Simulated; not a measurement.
# Sr2Mo2O8, PBEsol: a self-consistent calculation at fixed positions

Program: an electronic-structure code (development build), plane waves with its own PAW datasets. The cell matches entry 2300460 of the Crystallography Open Database, at 1.026 times its volume per atom.

## Input

Lengths are in Å, energies in eV and positions fractional. Keys for the starting density, mixing and convergence are left out.

```yaml
crystal:
  lattice:
    - [0.0, 5.449663, 0.0]
    - [5.449663, 0.0, 0.0]
    - [2.724831, 2.724831, -6.072961]
  atoms:
    - { symbol: Sr, position: [0.875, 0.625, 0.75] }
    - { symbol: Sr, position: [0.125, 0.375, 0.25] }
    - { symbol: Mo, position: [0.375, 0.125, 0.75] }
    - { symbol: Mo, position: [0.625, 0.875, 0.25] }
    - { symbol: O, position: [0.15989, 0.2781, 0.9074] }
    - { symbol: O, position: [0.7781, 0.93271, 0.4074] }
    - { symbol: O, position: [0.43271, 0.8145, 0.9074] }
    - { symbol: O, position: [0.3145, 0.65989, 0.4074] }
    - { symbol: O, position: [0.84011, 0.7219, 0.0926] }
    - { symbol: O, position: [0.2219, 0.06729, 0.5926] }
    - { symbol: O, position: [0.56729, 0.1855, 0.0926] }
    - { symbol: O, position: [0.6855, 0.34011, 0.5926] }
kpoints:
  mp_grid: { grid: [4, 4, 3], shift: [0.5, 0.5, 0.0] }
magnetization:
  spin_polarized: false
scf:
  occupations: { method: cold, width: 0.0277 }
  lower_state_search: "off"
hamiltonian:
  pseudopotentials: { kind: paw }
  xc: pbesol
basis:
  ecutwfc: 420
```

## Result

- Free energy: -21276.6791 eV per cell, -1773.0566 eV per atom (its zero depends on the PAW datasets)
- Energy extrapolated to zero smearing: -21276.6791 eV per cell
- Valence electrons: 96
- k-points at the start of the run: 24
- Spin: not polarised

Electrons near each atom are the smooth valence density's integral over a sphere (radii in Å: Sr 1.40, Mo 1.40, O 0.95). The spheres may overlap, only waves up to 11 Å⁻¹ are summed, and the values aren't ionic charges.

| Atom | Electrons |
|---|---|
| Sr 1 | 8.00 |
| Sr 2 | 8.00 |
| Mo 3 | 14.67 |
| Mo 4 | 14.67 |
| O 5 | 5.75 |
| O 6 | 5.75 |
| O 7 | 5.75 |
| O 8 | 5.75 |
| O 9 | 5.75 |
| O 10 | 5.75 |
| O 11 | 5.75 |
| O 12 | 5.75 |

Long-wave Fourier components of the smooth valence density, as its integral over the cell times exp(-iG·r), in electrons:

| h k l | d, Å | Re | Im |
|---|---|---|---|
| 0 1 0 | 4.972 | 11.6 | 0.00 |
| 0 1 1 | 4.972 | 11.6 | 0.00 |
| 1 0 0 | 4.972 | -11.6 | 0.00 |
| 1 0 1 | 4.972 | 11.6 | 0.00 |
| 1 -1 1 | 3.254 | 27.9 | 0.00 |
| 1 -1 -1 | 3.254 | -27.9 | 0.00 |
| 1 1 0 | 3.254 | -27.9 | 0.00 |
| 1 1 2 | 3.254 | 27.9 | 0.00 |
| 0 1 2 | 3.250 | -12.3 | 0.00 |
| 0 1 -1 | 3.250 | -12.3 | 0.00 |
| 1 0 -1 | 3.250 | -12.3 | 0.00 |
| 1 0 2 | 3.250 | 12.3 | 0.00 |
| 0 0 2 | 3.037 | -10.3 | 0.00 |
| 0 2 1 | 2.725 | 3.14 | 0.00 |

This state isn't known to be the ground state.
